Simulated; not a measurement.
# Nb4Hf6Ga6, a composed functional: a self-consistent calculation at fixed positions

Program: an electronic-structure code (development build), plane waves with its own PAW datasets. The cell is strained, with displaced atoms. It was generated, and needn't be a real material.

## Input

Lengths are in Å, energies in eV and positions fractional. Keys for the starting density, mixing and convergence are left out.

```yaml
crystal:
  lattice:
    - [3.693173, 6.823417, -0.027905]
    - [-3.82871, 6.90167, -0.116148]
    - [0.061005, -0.057497, 5.28825]
  atoms:
    - { symbol: Nb, position: [0.316859, 0.317209, 0.962106] }
    - { symbol: Nb, position: [0.680585, 0.680054, 0.493321] }
    - { symbol: Nb, position: [0.649892, 0.689352, 0.988664] }
    - { symbol: Nb, position: [0.346365, 0.32866, 0.48165] }
    - { symbol: Hf, position: [0.23484, 0.757897, 0.241169] }
    - { symbol: Hf, position: [0.259138, 0.97673, 0.749383] }
    - { symbol: Hf, position: [0.00754, 0.227841, 0.238332] }
    - { symbol: Hf, position: [0.772929, 0.260233, 0.762077] }
    - { symbol: Hf, position: [0.769356, 0.98421, 0.275888] }
    - { symbol: Hf, position: [0.998048, 0.757104, 0.760594] }
    - { symbol: Ga, position: [0.607307, 0.351336, 0.231245] }
    - { symbol: Ga, position: [0.612136, 0.975471, 0.725017] }
    - { symbol: Ga, position: [0.003826, 0.59973, 0.229387] }
    - { symbol: Ga, position: [0.379041, 0.613752, 0.790881] }
    - { symbol: Ga, position: [0.36988, 0.000181, 0.220585] }
    - { symbol: Ga, position: [0.007014, 0.383095, 0.728522] }
kpoints:
  mp_grid: { grid: [3, 3, 4], shift: [0.0, 0.0, 0.5] }
magnetization:
  spin_polarized: false
scf:
  occupations: { method: gaussian, width: 0.2597 }
  lower_state_search: "off"
hamiltonian:
  pseudopotentials: { kind: paw }
  xc:
    exchange: { pbe: { weight: 1.0, kappa: 0.594, mu: 0.2364 } }
    correlation: { pbe: { weight: 1.0, beta: 0.0713 } }
basis:
  ecutwfc: 420
```

## Result

- Free energy: -135336.2714 eV per cell, -8458.5170 eV per atom (its zero depends on the PAW datasets)
- Energy extrapolated to zero smearing: -135336.1104 eV per cell
- Valence electrons: 286
- k-points at the start of the run: 18
- Spin: not polarised

Electrons near each atom are the smooth valence density's integral over a sphere (radii in Å: Nb 1.40, Hf 1.40, Ga 1.40). The spheres may overlap, only waves up to 11 Å⁻¹ are summed, and the values aren't ionic charges.

| Atom | Electrons |
|---|---|
| Nb 1 | 11.64 |
| Nb 2 | 11.64 |
| Nb 3 | 11.66 |
| Nb 4 | 11.56 |
| Hf 5 | 24.15 |
| Hf 6 | 24.22 |
| Hf 7 | 24.15 |
| Hf 8 | 24.05 |
| Hf 9 | 24.21 |
| Hf 10 | 24.16 |
| Ga 11 | 12.59 |
| Ga 12 | 12.83 |
| Ga 13 | 12.68 |
| Ga 14 | 12.69 |
| Ga 15 | 12.85 |
| Ga 16 | 12.74 |

Long-wave Fourier components of the smooth valence density, as its integral over the cell times exp(-iG·r), in electrons:

| h k l | d, Å | Re | Im |
|---|---|---|---|
| 1 1 0 | 6.860 | 12.9 | -2.63 |
| 0 1 0 | 6.650 | 21.1 | 5.55 |
| 1 0 0 | 6.539 | 20.7 | -3.90 |
| 0 0 1 | 5.286 | 6.64 | 1.57 |
| 1 1 -1 | 4.231 | -0.90 | -3.19 |
| 0 1 -1 | 4.201 | -0.88 | 6.99 |
| 1 1 1 | 4.146 | 12.9 | -8.81 |
| 1 0 1 | 4.131 | -1.05 | -11.2 |
| 1 0 -1 | 4.091 | 0.68 | -4.74 |
| 0 1 1 | 4.078 | -8.20 | -3.98 |
| 1 2 0 | 3.942 | -32.0 | -9.71 |
| 2 1 0 | 3.873 | -25.4 | -1.54 |
| 1 -1 0 | 3.760 | -29.3 | 1.09 |
| 2 2 0 | 3.430 | -22.7 | -3.02 |

This state isn't known to be the ground state.
